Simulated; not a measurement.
# Zr4Au12, PBE: a self-consistent calculation at fixed positions

Program: an electronic-structure code (development build), plane waves with its own PAW datasets. The cell is a known structure type with other elements put in, then strained and with its atoms displaced. It was generated, and needn't be a real material.

## Input

Lengths are in Å, energies in eV and positions fractional. Keys for the starting density, mixing and convergence are left out.

```yaml
crystal:
  lattice:
    - [2.937234, 5.113885, 0.018702]
    - [-3.029704, 5.167272, 0.07719]
    - [-0.096247, 0.091104, 9.884873]
  atoms:
    - { symbol: Zr, position: [0.010778, 0.028915, 0.001615] }
    - { symbol: Zr, position: [0.972047, 0.010406, 0.487698] }
    - { symbol: Zr, position: [0.342477, 0.326376, 0.255571] }
    - { symbol: Zr, position: [0.695498, 0.639459, 0.755084] }
    - { symbol: Au, position: [0.833352, 0.82152, 0.258496] }
    - { symbol: Au, position: [0.156718, 0.657289, 0.762059] }
    - { symbol: Au, position: [0.357607, 0.841746, 0.245611] }
    - { symbol: Au, position: [0.176474, 0.151789, 0.752543] }
    - { symbol: Au, position: [0.844639, 0.328254, 0.262366] }
    - { symbol: Au, position: [0.620237, 0.179434, 0.739458] }
    - { symbol: Au, position: [0.499671, 0.487303, 0.01109] }
    - { symbol: Au, position: [0.520892, 0.993323, 0.46891] }
    - { symbol: Au, position: [0.004139, 0.508053, 0.984337] }
    - { symbol: Au, position: [0.481888, 0.50533, 0.5016] }
    - { symbol: Au, position: [0.502936, 0.980543, 0.016507] }
    - { symbol: Au, position: [0.984244, 0.491375, 0.479807] }
kpoints:
  mp_grid: { grid: [4, 4, 2], shift: [0.0, 0.0, 0.0] }
magnetization:
  spin_polarized: false
scf:
  occupations: { method: fermi_dirac }
  lower_state_search: "off"
hamiltonian:
  pseudopotentials: { kind: paw }
  xc: pbe
basis:
  ecutwfc: 420
```

## Result

- Free energy: -174530.9247 eV per cell, -10908.1828 eV per atom (its zero depends on the PAW datasets)
- Energy extrapolated to zero smearing: -174530.6783 eV per cell
- Valence electrons: 276
- k-points at the start of the run: 20
- Spin: not polarised

Electrons near each atom are the smooth valence density's integral over a sphere (radii in Å: Zr 1.40, Au 1.40). The spheres may overlap, only waves up to 11 Å⁻¹ are summed, and the values aren't ionic charges.

| Atom | Electrons |
|---|---|
| Zr 1 | 9.86 |
| Zr 2 | 9.91 |
| Zr 3 | 9.97 |
| Zr 4 | 9.87 |
| Au 5 | 18.01 |
| Au 6 | 17.90 |
| Au 7 | 17.98 |
| Au 8 | 17.89 |
| Au 9 | 17.97 |
| Au 10 | 17.86 |
| Au 11 | 17.88 |
| Au 12 | 18.01 |
| Au 13 | 17.95 |
| Au 14 | 17.88 |
| Au 15 | 17.93 |
| Au 16 | 17.96 |

Long-wave Fourier components of the smooth valence density, as its integral over the cell times exp(-iG·r), in electrons:

| h k l | d, Å | Re | Im |
|---|---|---|---|
| 0 0 1 | 9.882 | -1.15 | -7.94 |
| 0 1 0 | 5.199 | -8.55 | -2.02 |
| 1 1 0 | 5.139 | -15.8 | -0.24 |
| 1 0 0 | 5.120 | -10.5 | 1.57 |
| 0 0 2 | 4.941 | -1.93 | 13.7 |
| 0 1 1 | 4.652 | 12.1 | -3.32 |
| 1 1 1 | 4.594 | -16.5 | 0.11 |
| 1 0 -1 | 4.560 | -15.4 | -10.9 |
| 0 1 -1 | 4.553 | -13.0 | 9.12 |
| 1 0 1 | 4.532 | 15.5 | -3.64 |
| 1 1 -1 | 4.526 | 15.3 | -6.34 |
| 0 1 2 | 3.629 | -20.6 | -2.59 |
| 1 1 2 | 3.595 | -10.2 | -9.79 |
| 1 0 -2 | 3.569 | -14.0 | -8.15 |

This state isn't known to be the ground state.
